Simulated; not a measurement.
# Ni2C2O6, a composed functional: a self-consistent calculation at fixed positions

Program: an electronic-structure code (development build), plane waves with its own PAW datasets. The cell is strained, with displaced atoms. It was generated, and needn't be a real material.

## Input

Lengths are in Å, energies in eV and positions fractional. Keys for the starting density, mixing and convergence are left out.

```yaml
crystal:
  lattice:
    - [4.597781, 0.01225, -0.047359]
    - [-2.288282, 3.940257, 0.032622]
    - [-2.345794, 1.32033, 4.957306]
  atoms:
    - { symbol: Ni, position: [0.000156, 0.009147, 0.986592] }
    - { symbol: Ni, position: [0.507795, 0.508645, 0.493567] }
    - { symbol: C, position: [0.239111, 0.74859, 0.75045] }
    - { symbol: C, position: [0.750902, 0.246999, 0.2462] }
    - { symbol: O, position: [0.958527, 0.461087, 0.748757] }
    - { symbol: O, position: [0.540551, 0.75465, 0.752431] }
    - { symbol: O, position: [0.245499, 0.020411, 0.756271] }
    - { symbol: O, position: [0.006822, 0.5106, 0.24687] }
    - { symbol: O, position: [0.453978, 0.247146, 0.253283] }
    - { symbol: O, position: [0.756252, 0.973452, 0.258798] }
kpoints:
  mp_grid: { grid: [5, 5, 4], shift: [0.5, 0.0, 0.5] }
magnetization:
  spin_polarized: false
scf:
  occupations: { method: fermi_dirac }
  lower_state_search: "off"
hamiltonian:
  pseudopotentials: { kind: paw }
  xc: { exchange: rpw86, correlation: lyp }
basis:
  ecutwfc: 420
```

## Result

- Free energy: -15682.0528 eV per cell, -1568.2053 eV per atom (its zero depends on the PAW datasets)
- Energy extrapolated to zero smearing: -15681.9135 eV per cell
- Valence electrons: 80
- k-points at the start of the run: 50
- Spin: not polarised

Electrons near each atom are the smooth valence density's integral over a sphere (radii in Å: Ni 1.38, C 1.06, O 0.95). The spheres may overlap, only waves up to 11 Å⁻¹ are summed, and the values aren't ionic charges.

| Atom | Electrons |
|---|---|
| Ni 1 | 17.68 |
| Ni 2 | 17.61 |
| C 3 | 5.80 |
| C 4 | 6.29 |
| O 5 | 5.97 |
| O 6 | 5.87 |
| O 7 | 6.05 |
| O 8 | 6.13 |
| O 9 | 5.86 |
| O 10 | 6.07 |

Long-wave Fourier components of the smooth valence density, as the integral over the cell of the density times exp(-iG·r), in electrons:

| h k l | d, Å | Re | Im |
|---|---|---|---|
| 0 0 1 | 4.930 | -0.02 | 0.66 |
| 1 -1 -1 | 3.847 | -0.43 | 0.28 |
| 1 0 0 | 3.830 | 0.70 | 1.64 |
| 0 1 0 | 3.809 | 0.31 | -0.74 |
| 1 0 -1 | 3.529 | 18.5 | -2.76 |
| 0 1 1 | 3.488 | 17.2 | 0.41 |
| 1 -1 0 | 3.464 | 18.5 | 0.63 |
| 1 -1 -2 | 2.731 | 34.1 | -2.71 |
| 0 1 -1 | 2.692 | 34.5 | -3.11 |
| 1 0 1 | 2.689 | 33.9 | 0.49 |
| 0 0 2 | 2.465 | -2.06 | 3.77 |
| 1 0 -2 | 2.392 | -0.65 | -0.72 |
| 0 1 2 | 2.372 | -0.35 | 2.45 |
| 1 -1 1 | 2.348 | 0.06 | 0.60 |

This state isn't known to be the ground state. Spin polarisation was switched off, and a magnetic state may lie much lower.
